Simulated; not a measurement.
# Hf2Zn4, PBE: a self-consistent calculation at fixed positions

Program: an electronic-structure code (development build), plane waves with its own PAW datasets. The cell is strained, with displaced atoms. It was generated, and needn't be a real material.

## Input

Lengths are in Å, energies in eV and positions fractional. Keys for the starting density, mixing and convergence are left out.

```yaml
crystal:
  lattice:
    - [0.017926, 3.788302, 3.748418]
    - [3.813808, 0.020518, 3.745826]
    - [3.776931, 3.748833, 0.057395]
  atoms:
    - { symbol: Hf, position: [0.984353, 0.962455, 0.033169] }
    - { symbol: Hf, position: [0.232469, 0.298727, 0.225389] }
    - { symbol: Zn, position: [0.669999, 0.680038, 0.521879] }
    - { symbol: Zn, position: [0.162684, 0.573882, 0.665008] }
    - { symbol: Zn, position: [0.677455, 0.621285, 0.123628] }
    - { symbol: Zn, position: [0.621348, 0.141273, 0.642025] }
kpoints:
  mp_grid: { grid: [4, 4, 4], shift: [0.5, 0.0, 0.5] }
magnetization:
  spin_polarized: false
scf:
  occupations: { method: fermi_dirac, width: 0.0583 }
  lower_state_search: "off"
hamiltonian:
  pseudopotentials: { kind: paw }
  xc: pbe
basis:
  ecutwfc: 420
```

## Result

- Free energy: -44718.3913 eV per cell, -7453.0652 eV per atom (its zero depends on the PAW datasets)
- Energy extrapolated to zero smearing: -44718.3590 eV per cell
- Valence electrons: 100
- k-points at the start of the run: 32
- Spin: not polarised

Electrons near each atom are the smooth valence density's integral over a sphere (radii in Å: Hf 1.40, Zn 1.40). The spheres may overlap, only waves up to 11 Å⁻¹ are summed, and the values aren't ionic charges.

| Atom | Electrons |
|---|---|
| Hf 1 | 23.97 |
| Hf 2 | 23.90 |
| Zn 3 | 11.64 |
| Zn 4 | 11.46 |
| Zn 5 | 11.59 |
| Zn 6 | 11.41 |

Long-wave Fourier components of the smooth valence density, as its integral over the cell times exp(-iG·r), in electrons:

| h k l | d, Å | Re | Im |
|---|---|---|---|
| 1 1 1 | 4.372 | 3.49 | 14.8 |
| 1 0 0 | 4.344 | 12.1 | -2.75 |
| 0 1 0 | 4.340 | 0.00 | -2.45 |
| 0 0 1 | 4.283 | 9.69 | -14.4 |
| 0 1 1 | 3.786 | 5.39 | 3.79 |
| 1 0 1 | 3.758 | 10.6 | -8.34 |
| 1 1 0 | 3.718 | -9.18 | 12.5 |
| 1 -1 0 | 2.674 | 31.0 | 5.23 |
| 1 2 1 | 2.672 | 30.1 | 4.10 |
| 2 1 1 | 2.664 | 30.6 | 3.95 |
| 1 1 2 | 2.660 | 32.6 | -7.61 |
| 1 0 -1 | 2.633 | 27.9 | 1.32 |
| 0 1 -1 | 2.622 | 23.3 | -2.69 |
| 1 2 2 | 2.287 | 19.1 | -21.9 |

This state isn't known to be the ground state.
